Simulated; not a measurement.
# Te2In2P2, r2SCAN: a self-consistent calculation at fixed positions

Program: an electronic-structure code (development build), plane waves with its own PAW datasets. The cell is a known structure type with other elements put in, at an estimated volume. It was generated, and needn't be a real material.

## Input

Lengths are in Å, energies in eV and positions fractional. Keys for the starting density, mixing and convergence are left out.

```yaml
crystal:
  lattice:
    - [4.161191, 0.0, 0.0]
    - [0.0, 4.161191, 0.0]
    - [0.0, 0.0, 8.92034]
  atoms:
    - { symbol: Te, position: [0.0, 0.5, 0.6287] }
    - { symbol: Te, position: [0.5, 0.0, 0.3713] }
    - { symbol: In, position: [0.0, 0.0, 0.0] }
    - { symbol: In, position: [0.5, 0.5, 0.0] }
    - { symbol: P, position: [0.0, 0.5, 0.2734] }
    - { symbol: P, position: [0.5, 0.0, 0.7266] }
kpoints:
  mp_grid: { grid: [4, 4, 2], shift: [0.5, 0.5, 0.0] }
magnetization:
  spin_polarized: false
scf:
  occupations: { method: fermi_dirac }
  lower_state_search: "off"
hamiltonian:
  pseudopotentials: { kind: paw }
  xc: r2scan
basis:
  ecutwfc: 500
```

## Result

- Free energy: -26728.7233 eV per cell, -4454.7872 eV per atom (its zero depends on the PAW datasets)
- Energy extrapolated to zero smearing: -26728.6729 eV per cell
- Valence electrons: 68
- k-points at the start of the run: 6
- Spin: not polarised

Electrons near each atom are the smooth valence density's integral over a sphere (radii in Å: Te 1.40, In 1.40, P 1.39). The spheres may overlap, only waves up to 11 Å⁻¹ are summed, and the values aren't ionic charges.

| Atom | Electrons |
|---|---|
| Te 1 | 13.88 |
| Te 2 | 13.88 |
| In 3 | 11.42 |
| In 4 | 11.42 |
| P 5 | 4.01 |
| P 6 | 4.01 |

Long-wave Fourier components of the smooth valence density, as its integral over the cell times exp(-iG·r), in electrons:

| h k l | d, Å | Re | Im |
|---|---|---|---|
| 0 0 1 | 8.920 | 2.23 | 0.00 |
| 0 0 2 | 4.460 | 12.6 | 0.00 |
| 0 1 1 | 3.771 | 0.00 | -11.0 |
| 0 1 -1 | 3.771 | 0.00 | 11.0 |
| 1 0 1 | 3.771 | 0.00 | 11.0 |
| 1 0 -1 | 3.771 | 0.00 | -11.0 |
| 0 1 2 | 3.043 | 0.00 | 17.9 |
| 0 1 -2 | 3.043 | 0.00 | -17.9 |
| 1 0 2 | 3.043 | 0.00 | -17.9 |
| 1 0 -2 | 3.043 | 0.00 | 17.9 |
| 0 0 3 | 2.973 | 30.4 | 0.00 |
| 1 1 0 | 2.942 | -6.82 | 0.00 |
| 1 -1 0 | 2.942 | -6.82 | 0.00 |
| 1 1 1 | 2.794 | 26.5 | 0.00 |

This state isn't known to be the ground state.
